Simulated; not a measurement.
# Se8Mg2Sc4, PBEsol: a self-consistent calculation at fixed positions

Program: an electronic-structure code (development build), plane waves with its own PAW datasets. The cell is a known structure type with other elements put in, at an estimated volume. It was generated, and needn't be a real material.

## Input

Lengths are in Å, energies in eV and positions fractional. Keys for the starting density, mixing and convergence are left out.

```yaml
crystal:
  lattice:
    - [0.0, 5.567502, 5.567502]
    - [5.567502, 0.0, 5.567502]
    - [5.567502, 5.567502, 0.0]
  atoms:
    - { symbol: Se, position: [0.383, 0.383, 0.383] }
    - { symbol: Se, position: [0.399, 0.867, 0.867] }
    - { symbol: Se, position: [0.383, 0.383, 0.851] }
    - { symbol: Se, position: [0.867, 0.399, 0.867] }
    - { symbol: Se, position: [0.851, 0.383, 0.383] }
    - { symbol: Se, position: [0.867, 0.867, 0.867] }
    - { symbol: Se, position: [0.383, 0.851, 0.383] }
    - { symbol: Se, position: [0.867, 0.867, 0.399] }
    - { symbol: Mg, position: [0.0, 0.0, 0.0] }
    - { symbol: Mg, position: [0.25, 0.25, 0.25] }
    - { symbol: Sc, position: [0.625, 0.625, 0.625] }
    - { symbol: Sc, position: [0.125, 0.625, 0.625] }
    - { symbol: Sc, position: [0.625, 0.625, 0.125] }
    - { symbol: Sc, position: [0.625, 0.125, 0.625] }
kpoints:
  mp_grid: { grid: [3, 3, 3], shift: [0.0, 0.0, 0.0] }
magnetization:
  spin_polarized: false
scf:
  occupations: { method: gaussian, width: 0.0119 }
  lower_state_search: "off"
hamiltonian:
  pseudopotentials: { kind: paw }
  xc: pbesol
basis:
  ecutwfc: 420
```

## Result

- Free energy: -55685.2415 eV per cell, -3977.5172 eV per atom (its zero depends on the PAW datasets)
- Energy extrapolated to zero smearing: -55685.2415 eV per cell
- Valence electrons: 192
- k-points at the start of the run: 4
- Spin: not polarised

Electrons near each atom are the smooth valence density's integral over a sphere (radii in Å: Se 1.40, Mg 1.40, Sc 1.40). The spheres may overlap, only waves up to 11 Å⁻¹ are summed, and the values aren't ionic charges.

| Atom | Electrons |
|---|---|
| Se 1 | 15.15 |
| Se 2 | 15.15 |
| Se 3 | 15.15 |
| Se 4 | 15.15 |
| Se 5 | 15.15 |
| Se 6 | 15.15 |
| Se 7 | 15.15 |
| Se 8 | 15.15 |
| Mg 9 | 9.00 |
| Mg 10 | 9.00 |
| Sc 11 | 9.53 |
| Sc 12 | 9.53 |
| Sc 13 | 9.53 |
| Sc 14 | 9.53 |

Long-wave Fourier components of the smooth valence density, as its integral over the cell times exp(-iG·r), in electrons:

| h k l | d, Å | Re | Im |
|---|---|---|---|
| 0 0 1 | 6.429 | -10.6 | 10.6 |
| 0 1 0 | 6.429 | -10.6 | 10.6 |
| 1 0 0 | 6.429 | -10.6 | 10.6 |
| 1 1 1 | 6.429 | -10.6 | -10.6 |
| 0 1 -1 | 3.937 | 16.5 | 0.00 |
| 1 0 -1 | 3.937 | 16.5 | 0.00 |
| 1 1 2 | 3.937 | 16.5 | 0.00 |
| 1 -1 0 | 3.937 | 16.5 | 0.00 |
| 1 2 1 | 3.937 | 16.5 | 0.00 |
| 2 1 1 | 3.937 | 16.5 | 0.00 |
| 0 1 2 | 3.357 | 15.4 | 15.4 |
| 0 2 1 | 3.357 | 15.4 | 15.4 |
| 1 0 2 | 3.357 | 15.4 | 15.4 |
| 1 1 -1 | 3.357 | 15.4 | -15.4 |

This state isn't known to be the ground state.
